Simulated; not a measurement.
# NaNbO3, BLYP with spin-orbit coupling: a self-consistent calculation at fixed positions

Program: an electronic-structure code (development build), plane waves with its own PAW datasets. The cell matches entry 5910011 of the Crystallography Open Database, at 0.991 times its volume per atom.

## Input

Lengths are in Å, energies in eV and positions fractional. Keys for the starting density, mixing and convergence are left out.

```yaml
crystal:
  lattice:
    - [3.878481, 0.0, 0.0]
    - [0.0, 3.878481, 0.0]
    - [0.0, 0.0, 3.878481]
  atoms:
    - { symbol: Na, position: [0.0, 0.0, 0.0] }
    - { symbol: Nb, position: [0.5, 0.5, 0.5], spin: 1, spin_axis: [0.0, 0.0, 1.0] }
    - { symbol: O, position: [0.5, 0.5, 0.0] }
    - { symbol: O, position: [0.0, 0.5, 0.5] }
    - { symbol: O, position: [0.5, 0.0, 0.5] }
kpoints:
  mp_grid: { grid: [5, 5, 5], shift: [0.0, 0.0, 0.0] }
magnetization:
  noncollinear: true
  spin_orbit: true
scf:
  occupations: { method: fermi_dirac }
hamiltonian:
  pseudopotentials: { kind: paw_fr }
  xc: blyp
basis:
  ecutwfc: 420
```

## Result

- Free energy: -7768.9868 eV per cell, -1553.7974 eV per atom (its zero depends on the PAW datasets)
- Energy extrapolated to zero smearing: -7768.9867 eV per cell
- Valence electrons: 40
- k-points at the start of the run: 18
- Spin: spinor wavefunctions, with every site's spin moment under 0.01 μB

Electrons near each atom are the smooth valence density's integral over a sphere (radii in Å: Na 1.40, Nb 1.40, O 0.95). The spheres may overlap, only waves up to 11 Å⁻¹ are summed, and the values aren't ionic charges.

| Atom | Electrons |
|---|---|
| Na 1 | 8.24 |
| Nb 2 | 12.39 |
| O 3 | 5.83 |
| O 4 | 5.83 |
| O 5 | 5.83 |

Long-wave Fourier components of the smooth valence density, as its integral over the cell times exp(-iG·r), in electrons:

| h k l | d, Å | Re | Im |
|---|---|---|---|
| 0 0 1 | 3.878 | -6.17 | 0.00 |
| 0 1 0 | 3.878 | -6.17 | 0.00 |
| 1 0 0 | 3.878 | -6.17 | 0.00 |
| 0 1 1 | 2.743 | 8.09 | 0.00 |
| 0 1 -1 | 2.743 | 8.09 | 0.00 |
| 1 0 1 | 2.743 | 8.09 | 0.00 |
| 1 0 -1 | 2.743 | 8.09 | 0.00 |
| 1 1 0 | 2.743 | 8.09 | 0.00 |
| 1 -1 0 | 2.743 | 8.09 | 0.00 |
| 1 1 1 | 2.239 | 11.8 | 0.00 |
| 1 1 -1 | 2.239 | 11.8 | 0.00 |
| 1 -1 1 | 2.239 | 11.8 | 0.00 |
| 1 -1 -1 | 2.239 | 11.8 | 0.00 |
| 0 0 2 | 1.939 | 17.6 | 0.00 |

This state isn't known to be the ground state.
